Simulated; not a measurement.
# Zn12Sc, PBE: a self-consistent calculation at fixed positions

Program: an electronic-structure code (development build), plane waves with its own PAW datasets. The cell matches entry 1527690 of the Crystallography Open Database, at 0.984 times its volume per atom.

## Input

Lengths are in Å, energies in eV and positions fractional. Keys for the starting density, mixing and convergence are left out.

```yaml
crystal:
  lattice:
    - [0.0, 0.0, 5.112535]
    - [4.383452, -4.383452, 2.556267]
    - [4.383452, 4.383452, -2.556267]
  atoms:
    - { symbol: Zn, position: [0.5, 0.0, 0.5] }
    - { symbol: Zn, position: [0.5, 0.5, 0.0] }
    - { symbol: Zn, position: [0.0, 0.0, 0.5] }
    - { symbol: Zn, position: [0.0, 0.5, 0.0] }
    - { symbol: Sc, position: [0.0, 0.0, 0.0] }
    - { symbol: Zn, position: [0.0, 0.361, 0.361] }
    - { symbol: Zn, position: [0.361, 0.639, 0.361] }
    - { symbol: Zn, position: [0.0, 0.639, 0.639] }
    - { symbol: Zn, position: [0.639, 0.361, 0.639] }
    - { symbol: Zn, position: [0.5, 0.777, 0.777] }
    - { symbol: Zn, position: [0.277, 0.223, 0.777] }
    - { symbol: Zn, position: [0.5, 0.223, 0.223] }
    - { symbol: Zn, position: [0.723, 0.777, 0.223] }
kpoints:
  mp_grid: { grid: [4, 3, 3], shift: [0.0, 0.0, 0.0] }
magnetization:
  spin_polarized: false
scf:
  occupations: { method: fermi_dirac }
  lower_state_search: "off"
hamiltonian:
  pseudopotentials: { kind: paw }
  xc: pbe
basis:
  ecutwfc: 420
```

## Result

- Free energy: -41965.5766 eV per cell, -3228.1213 eV per atom (its zero depends on the PAW datasets)
- Energy extrapolated to zero smearing: -41965.4970 eV per cell
- Valence electrons: 155
- k-points at the start of the run: 14
- Spin: not polarised

Electrons near each atom are the smooth valence density's integral over a sphere (radii in Å: Zn 1.40, Sc 1.40). The spheres may overlap, only waves up to 11 Å⁻¹ are summed, and the values aren't ionic charges.

| Atom | Electrons |
|---|---|
| Zn 1 | 11.56 |
| Zn 2 | 11.56 |
| Zn 3 | 11.56 |
| Zn 4 | 11.56 |
| Sc 5 | 9.42 |
| Zn 6 | 11.34 |
| Zn 7 | 11.34 |
| Zn 8 | 11.34 |
| Zn 9 | 11.34 |
| Zn 10 | 11.44 |
| Zn 11 | 11.44 |
| Zn 12 | 11.44 |
| Zn 13 | 11.44 |

Long-wave Fourier components of the smooth valence density, as its integral over the cell times exp(-iG·r), in electrons:

| h k l | d, Å | Re | Im |
|---|---|---|---|
| 0 0 1 | 6.199 | -11.2 | 0.00 |
| 0 1 0 | 6.199 | -11.2 | 0.00 |
| 1 0 0 | 4.416 | -8.03 | 0.00 |
| 1 0 -1 | 4.416 | -8.03 | 0.00 |
| 1 1 0 | 4.416 | -8.03 | 0.00 |
| 1 1 -1 | 4.416 | -8.04 | 0.00 |
| 0 1 -1 | 4.383 | -14.1 | 0.00 |
| 0 1 1 | 4.383 | -14.1 | 0.00 |
| 1 0 1 | 3.111 | 5.71 | 0.00 |
| 1 0 -2 | 3.111 | 5.69 | 0.00 |
| 1 1 1 | 3.111 | 5.71 | 0.00 |
| 1 1 -2 | 3.111 | 5.69 | 0.00 |
| 1 -1 0 | 3.111 | 5.71 | 0.00 |
| 1 -1 -1 | 3.111 | 5.71 | 0.00 |

This state isn't known to be the ground state.
